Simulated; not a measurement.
# Ba2Au2Sb2, HSE06: a self-consistent calculation at fixed positions

Program: an electronic-structure code (development build), plane waves with its own PAW datasets. The cell is a known structure type with other elements put in, then strained and with its atoms displaced. It was generated, and needn't be a real material.

## Input

Lengths are in Å, energies in eV and positions fractional. Keys for the starting density, mixing and convergence are left out.

```yaml
crystal:
  lattice:
    - [4.496545, 0.110279, -0.115422]
    - [-2.152768, 4.098521, 0.039608]
    - [-0.213107, -0.038595, 8.871849]
  atoms:
    - { symbol: Ba, position: [0.020984, 0.007185, 0.995327] }
    - { symbol: Ba, position: [0.006628, 0.031751, 0.494918] }
    - { symbol: Au, position: [0.346081, 0.6797, 0.258108] }
    - { symbol: Au, position: [0.66166, 0.334422, 0.73944] }
    - { symbol: Sb, position: [0.35754, 0.694846, 0.760831] }
    - { symbol: Sb, position: [0.67978, 0.318726, 0.259086] }
kpoints:
  mp_grid: { grid: [3, 3, 1], shift: [0, 0, 0] }
magnetization:
  spin_polarized: false
scf:
  occupations: { method: fermi_dirac, width: 0.0516 }
hamiltonian:
  pseudopotentials: { kind: paw }
  xc: hse06
basis:
  ecutwfc: 420
```

## Result

The hybrid ran on the mesh above. Its free energy and density were then corrected to a 5×4×2 mesh, by adding the change that a PBE run showed between the two meshes.

- Free energy: -51195.9076 eV per cell, -8532.6513 eV per atom (its zero depends on the PAW datasets)
- Valence electrons: 88
- k-points at the start of the run: 5
- Spin: not polarised

Electrons near each atom are the smooth valence density's integral over a sphere (radii in Å: Ba 1.40, Au 1.40, Sb 1.40). The spheres may overlap, only waves up to 11 Å⁻¹ are summed, and the values aren't ionic charges.

| Atom | Electrons |
|---|---|
| Ba 1 | 7.40 |
| Ba 2 | 7.42 |
| Au 3 | 17.99 |
| Au 4 | 17.99 |
| Sb 5 | 13.34 |
| Sb 6 | 13.34 |

Long-wave Fourier components of the smooth valence density, as the integral over the cell of the density times exp(-iG·r), in electrons:

| h k l | d, Å | Re | Im |
|---|---|---|---|
| 0 0 1 | 8.863 | -1.96 | -0.05 |
| 0 0 2 | 4.432 | -41.2 | 3.15 |
| 0 1 0 | 4.150 | -11.4 | -0.36 |
| 1 0 0 | 4.029 | -16.9 | 0.84 |
| 1 -1 0 | 3.873 | -16.2 | 1.02 |
| 0 1 -1 | 3.768 | -4.10 | 2.40 |
| 0 1 1 | 3.748 | 5.79 | 1.89 |
| 1 0 -1 | 3.735 | 5.98 | -0.23 |
| 1 0 1 | 3.603 | -4.68 | -3.18 |
| 1 -1 -1 | 3.601 | -6.23 | -1.56 |
| 1 -1 1 | 3.498 | 7.73 | 1.85 |
| 1 0 -2 | 3.054 | 27.0 | -1.37 |
| 0 1 -2 | 3.040 | 27.3 | -1.49 |
| 0 1 2 | 3.019 | 21.8 | -1.76 |

This state isn't known to be the ground state.
